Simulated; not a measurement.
# Al2LuSi2, PBE: a self-consistent calculation at fixed positions

Program: an electronic-structure code (development build), plane waves with its own PAW datasets. The cell is a known structure type with other elements put in, at an estimated volume. It was generated, and needn't be a real material.

## Input

Lengths are in Å, energies in eV and positions fractional. Keys for the starting density, mixing and convergence are left out.

```yaml
crystal:
  lattice:
    - [4.030744, 0.0, 0.0]
    - [-2.015372, 3.490731, 0.0]
    - [0.0, 0.0, 6.409465]
  atoms:
    - { symbol: Al, position: [0.3333, 0.6667, 0.6415] }
    - { symbol: Al, position: [0.6667, 0.3333, 0.3585] }
    - { symbol: Lu, position: [0.0, 0.0, 0.0] }
    - { symbol: Si, position: [0.3333, 0.6667, 0.25137] }
    - { symbol: Si, position: [0.6667, 0.3333, 0.74863] }
kpoints:
  mp_grid: { grid: [5, 5, 3], shift: [0.0, 0.0, 0.5] }
magnetization:
  spin_polarized: false
scf:
  occupations: { method: fermi_dirac }
  lower_state_search: "off"
hamiltonian:
  pseudopotentials: { kind: paw }
  xc: pbe
basis:
  ecutwfc: 420
```

## Result

- Free energy: -17080.5279 eV per cell, -3416.1056 eV per atom (its zero depends on the PAW datasets)
- Energy extrapolated to zero smearing: -17080.5040 eV per cell
- Valence electrons: 39
- k-points at the start of the run: 24
- Spin: not polarised

Electrons near each atom are the smooth valence density's integral over a sphere (radii in Å: Al 1.40, Lu 1.40, Si 1.40). The spheres may overlap, only waves up to 11 Å⁻¹ are summed, and the values aren't ionic charges.

| Atom | Electrons |
|---|---|
| Al 1 | 2.36 |
| Al 2 | 2.36 |
| Lu 3 | 22.99 |
| Si 4 | 3.70 |
| Si 5 | 3.70 |

Long-wave Fourier components of the smooth valence density, as its integral over the cell times exp(-iG·r), in electrons:

| h k l | d, Å | Re | Im |
|---|---|---|---|
| 0 0 1 | 6.410 | 19.9 | 0.00 |
| 0 1 0 | 3.491 | 16.1 | 0.00 |
| 1 0 0 | 3.491 | 16.1 | 0.00 |
| 1 -1 0 | 3.491 | 16.1 | 0.00 |
| 0 0 2 | 3.205 | 14.8 | 0.00 |
| 0 1 1 | 3.066 | 19.1 | 0.00 |
| 0 1 -1 | 3.066 | 16.4 | 0.00 |
| 1 0 1 | 3.066 | 16.4 | 0.00 |
| 1 0 -1 | 3.066 | 19.1 | 0.00 |
| 1 -1 1 | 3.066 | 19.1 | 0.00 |
| 1 -1 -1 | 3.066 | 16.4 | 0.00 |
| 0 1 2 | 2.361 | 15.0 | 0.00 |
| 0 1 -2 | 2.361 | 15.0 | 0.00 |
| 1 0 2 | 2.361 | 15.0 | 0.00 |

This state isn't known to be the ground state.
